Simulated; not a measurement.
# Ce2Sn4Ni4, r2SCAN: a self-consistent calculation at fixed positions

Program: an electronic-structure code (development build), plane waves with its own PAW datasets. The cell is strained, with displaced atoms. It was generated, and needn't be a real material.

## Input

Lengths are in Å, energies in eV and positions fractional. Keys for the starting density, mixing and convergence are left out.

```yaml
crystal:
  lattice:
    - [-2.295943, 6.589334, 5.183724]
    - [4.411261, -0.051444, -0.011503]
    - [2.193056, 2.084518, -5.081839]
  atoms:
    - { symbol: Ce, position: [0.005701, 0.009952, 0.007906] }
    - { symbol: Ce, position: [0.499195, 0.994751, 0.494627] }
    - { symbol: Sn, position: [0.190458, 0.369076, 0.453469] }
    - { symbol: Sn, position: [0.680847, 0.352943, 0.937945] }
    - { symbol: Sn, position: [0.324129, 0.637862, 0.070984] }
    - { symbol: Sn, position: [0.832652, 0.682352, 0.564174] }
    - { symbol: Ni, position: [0.369406, 0.243482, 0.87011] }
    - { symbol: Ni, position: [0.879383, 0.274814, 0.358034] }
    - { symbol: Ni, position: [0.120277, 0.746469, 0.615463] }
    - { symbol: Ni, position: [0.631083, 0.772698, 0.100246] }
kpoints:
  mp_grid: { grid: [3, 5, 4], shift: [0.0, 0.0, 0.0] }
magnetization:
  spin_polarized: false
scf:
  occupations: { method: fermi_dirac }
  lower_state_search: standard
hamiltonian:
  pseudopotentials: { kind: paw }
  xc: r2scan
basis:
  ecutwfc: 500
```

## Result

- Free energy: -60718.8373 eV per cell, -6071.8837 eV per atom (its zero depends on the PAW datasets)
- Energy extrapolated to zero smearing: -60718.5966 eV per cell
- Valence electrons: 152
- k-points at the start of the run: 31
- Spin: not polarised

Electrons near each atom are the smooth valence density's integral over a sphere (radii in Å: Ce 1.40, Sn 1.40, Ni 1.38). The spheres may overlap, only waves up to 11 Å⁻¹ are summed, and the values aren't ionic charges.

| Atom | Electrons |
|---|---|
| Ce 1 | 9.24 |
| Ce 2 | 9.24 |
| Sn 3 | 12.66 |
| Sn 4 | 12.64 |
| Sn 5 | 12.59 |
| Sn 6 | 12.59 |
| Ni 7 | 17.83 |
| Ni 8 | 17.78 |
| Ni 9 | 17.83 |
| Ni 10 | 17.79 |

Long-wave Fourier components of the smooth valence density, as the integral over the cell of the density times exp(-iG·r), in electrons:

| h k l | d, Å | Re | Im |
|---|---|---|---|
| 1 0 0 | 8.047 | 1.49 | -0.99 |
| 0 0 1 | 5.292 | 1.35 | 0.30 |
| 1 0 -1 | 5.101 | -51.0 | 5.64 |
| 1 -1 -1 | 4.055 | -16.1 | -1.94 |
| 0 1 0 | 4.041 | -10.1 | 1.30 |
| 2 0 0 | 4.023 | -12.1 | 1.84 |
| 1 0 1 | 3.957 | -17.2 | 2.09 |
| 1 -1 0 | 3.885 | -0.86 | 1.10 |
| 0 1 1 | 3.821 | 1.56 | -1.55 |
| 2 0 -1 | 3.725 | -5.39 | -1.31 |
| 2 -1 -1 | 3.450 | -0.47 | -0.50 |
| 1 1 0 | 3.388 | -4.84 | 3.67 |
| 2 -1 0 | 3.128 | -12.4 | -4.18 |
| 1 1 1 | 3.056 | -14.1 | -6.87 |

This state isn't known to be the ground state. Spin polarisation was switched off, and a magnetic state may lie much lower.
